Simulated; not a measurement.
# Ba4Ca2Te2O12, r2SCAN: a self-consistent calculation at fixed positions

Program: an electronic-structure code (development build), plane waves with its own PAW datasets. The cell is disordered. It was generated, and needn't be a real material.

## Input

Lengths are in Å, energies in eV and positions fractional. Keys for the starting density, mixing and convergence are left out.

```yaml
crystal:
  lattice:
    - [8.248881, -0.549665, -1.074805]
    - [0.61875, 6.088693, -0.768234]
    - [1.295506, -1.204046, 6.008193]
  atoms:
    - { symbol: Ba, position: [0.771696, 0.12225, 0.569117] }
    - { symbol: Ba, position: [0.147025, 0.829092, 0.250653] }
    - { symbol: Ba, position: [0.329329, 0.262954, 0.080323] }
    - { symbol: Ba, position: [0.130324, 0.397214, 0.624429] }
    - { symbol: Ca, position: [0.468637, 0.613025, 0.506919] }
    - { symbol: Ca, position: [0.073092, 0.951452, 0.794433] }
    - { symbol: Te, position: [0.897648, 0.354384, 0.094208] }
    - { symbol: Te, position: [0.794984, 0.914709, 0.06508] }
    - { symbol: O, position: [0.424887, 0.009546, 0.674181] }
    - { symbol: O, position: [0.762118, 0.561347, 0.943195] }
    - { symbol: O, position: [0.487951, 0.709402, 0.16697] }
    - { symbol: O, position: [0.590335, 0.391313, 0.910736] }
    - { symbol: O, position: [0.647242, 0.511167, 0.168141] }
    - { symbol: O, position: [0.696015, 0.584378, 0.697214] }
    - { symbol: O, position: [0.465278, 0.296141, 0.647715] }
    - { symbol: O, position: [0.877262, 0.684773, 0.744502] }
    - { symbol: O, position: [0.528784, 0.647229, 0.884916] }
    - { symbol: O, position: [0.332743, 0.59055, 0.895767] }
    - { symbol: O, position: [0.907182, 0.697137, 0.477207] }
    - { symbol: O, position: [0.652702, 0.224663, 0.109534] }
kpoints:
  mp_grid: { grid: [2, 3, 3], shift: [0.5, 0.5, 0.5] }
magnetization:
  spin_polarized: false
scf:
  occupations: { method: gaussian, width: 0.0277 }
  lower_state_search: "off"
hamiltonian:
  pseudopotentials: { kind: paw }
  xc: r2scan
basis:
  ecutwfc: 500
```

## Result

- Free energy: -48276.6534 eV per cell, -2413.8327 eV per atom (its zero depends on the PAW datasets)
- Energy extrapolated to zero smearing: -48276.6495 eV per cell
- Valence electrons: 164
- k-points at the start of the run: 9
- Spin: not polarised

Electrons near each atom are the smooth valence density's integral over a sphere (radii in Å: Ba 1.40, Ca 1.40, Te 1.40, O 0.95). The spheres may overlap, only waves up to 11 Å⁻¹ are summed, and the values aren't ionic charges.

| Atom | Electrons |
|---|---|
| Ba 1 | 7.46 |
| Ba 2 | 7.52 |
| Ba 3 | 7.46 |
| Ba 4 | 7.52 |
| Ca 5 | 8.63 |
| Ca 6 | 8.77 |
| Te 7 | 14.33 |
| Te 8 | 14.43 |
| O 9 | 5.47 |
| O 10 | 5.72 |
| O 11 | 5.55 |
| O 12 | 5.54 |
| O 13 | 5.62 |
| O 14 | 5.60 |
| O 15 | 5.48 |
| O 16 | 5.65 |
| O 17 | 5.50 |
| O 18 | 5.60 |
| O 19 | 5.55 |
| O 20 | 5.66 |

Long-wave Fourier components of the smooth valence density, as its integral over the cell times exp(-iG·r), in electrons:

| h k l | d, Å | Re | Im |
|---|---|---|---|
| 1 0 0 | 8.273 | -6.26 | 27.8 |
| 0 0 1 | 5.958 | 27.1 | 10.9 |
| 0 1 0 | 5.886 | -20.8 | 7.64 |
| 1 0 1 | 5.117 | 5.56 | 12.7 |
| 1 1 0 | 4.991 | 14.4 | -4.49 |
| 0 1 -1 | 4.987 | -1.97 | -1.56 |
| 1 -1 0 | 4.622 | 17.2 | -7.29 |
| 1 0 -1 | 4.595 | -5.43 | 21.9 |
| 1 -1 1 | 4.321 | 14.5 | 13.0 |
| 1 1 -1 | 4.223 | 10.4 | -1.90 |
| 2 0 0 | 4.136 | 1.72 | 13.2 |
| 0 1 1 | 3.680 | -7.40 | -8.05 |
| 2 0 1 | 3.594 | -13.2 | 10.0 |
| 1 1 1 | 3.524 | 5.70 | -12.3 |

This state isn't known to be the ground state.
